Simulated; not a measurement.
# Bi4MnSe7, r2SCAN with spin-orbit coupling: a self-consistent calculation at fixed positions

Program: an electronic-structure code (development build), plane waves with its own PAW datasets. The cell is a known structure type with other elements put in, then strained and with its atoms displaced. It was generated, and needn't be a real material.

## Input

Lengths are in Å, energies in eV and positions fractional. Keys for the starting density, mixing and convergence are left out.

```yaml
crystal:
  lattice:
    - [-0.017988, 4.166142, 0.001692]
    - [6.62808, -2.112332, -0.094721]
    - [3.254657, -0.018528, -11.326508]
  atoms:
    - { symbol: Bi, position: [0.133386, 0.239852, 0.074019] }
    - { symbol: Bi, position: [0.875345, 0.75512, 0.927754] }
    - { symbol: Bi, position: [0.309698, 0.628127, 0.335954] }
    - { symbol: Bi, position: [0.686701, 0.363911, 0.659419] }
    - { symbol: Mn, position: [0.003887, 0.004188, 0.495162] }
    - { symbol: Se, position: [0.958457, 0.933331, 0.297992] }
    - { symbol: Se, position: [0.037484, 0.06047, 0.700112] }
    - { symbol: Se, position: [0.264311, 0.519043, 0.85436] }
    - { symbol: Se, position: [0.730419, 0.482846, 0.142909] }
    - { symbol: Se, position: [0.358354, 0.699332, 0.549057] }
    - { symbol: Se, position: [0.649463, 0.296181, 0.448675] }
    - { symbol: Se, position: [0.503897, 0.00385, 0.001161] }
kpoints:
  mp_grid: { grid: [5, 3, 2], shift: [0.0, 0.5, 0.0] }
magnetization:
  noncollinear: true
  spin_orbit: true
scf:
  occupations: { method: cold, width: 0.0141 }
hamiltonian:
  pseudopotentials: { kind: paw_fr }
  xc: r2scan
basis:
  ecutwfc: 500
```

## Result

- Free energy: -91737.2420 eV per cell, -7644.7702 eV per atom (its zero depends on the PAW datasets)
- Energy extrapolated to zero smearing: -91737.2420 eV per cell
- Valence electrons: 187
- k-points at the start of the run: 16
- Spin: spinor wavefunctions, with every site's spin moment under 0.01 μB

Electrons near each atom are the smooth valence density's integral over a sphere (radii in Å: Bi 1.40, Mn 1.40, Se 1.40). The spheres may overlap, only waves up to 11 Å⁻¹ are summed, and the values aren't ionic charges.

| Atom | Electrons |
|---|---|
| Bi 1 | 12.78 |
| Bi 2 | 12.77 |
| Bi 3 | 12.71 |
| Bi 4 | 12.72 |
| Mn 5 | 14.08 |
| Se 6 | 15.05 |
| Se 7 | 15.04 |
| Se 8 | 15.01 |
| Se 9 | 15.05 |
| Se 10 | 15.00 |
| Se 11 | 15.03 |
| Se 12 | 14.99 |

Long-wave Fourier components of the smooth valence density, as its integral over the cell times exp(-iG·r), in electrons:

| h k l | d, Å | Re | Im |
|---|---|---|---|
| 0 0 1 | 11.279 | -8.24 | -1.01 |
| 0 1 1 | 6.367 | -2.47 | 0.36 |
| 0 1 0 | 6.336 | 1.58 | -0.54 |
| 0 0 2 | 5.640 | 24.3 | 0.05 |
| 0 1 2 | 4.992 | -13.5 | -1.16 |
| 0 1 -1 | 4.946 | -10.5 | 0.73 |
| 1 -1 0 | 3.967 | 16.1 | -0.11 |
| 1 0 0 | 3.948 | 11.8 | 0.20 |
| 1 -1 -1 | 3.854 | 8.28 | -0.34 |
| 1 0 1 | 3.835 | 7.02 | -0.09 |
| 0 0 3 | 3.760 | 6.17 | -1.10 |
| 0 1 3 | 3.744 | -10.6 | -1.75 |
| 0 1 -2 | 3.712 | 33.6 | -1.09 |
| 1 -1 1 | 3.640 | -9.92 | -1.96 |

A later search on this cell and these settings reached a state 275 meV per atom lower, so the state above isn't the ground state.
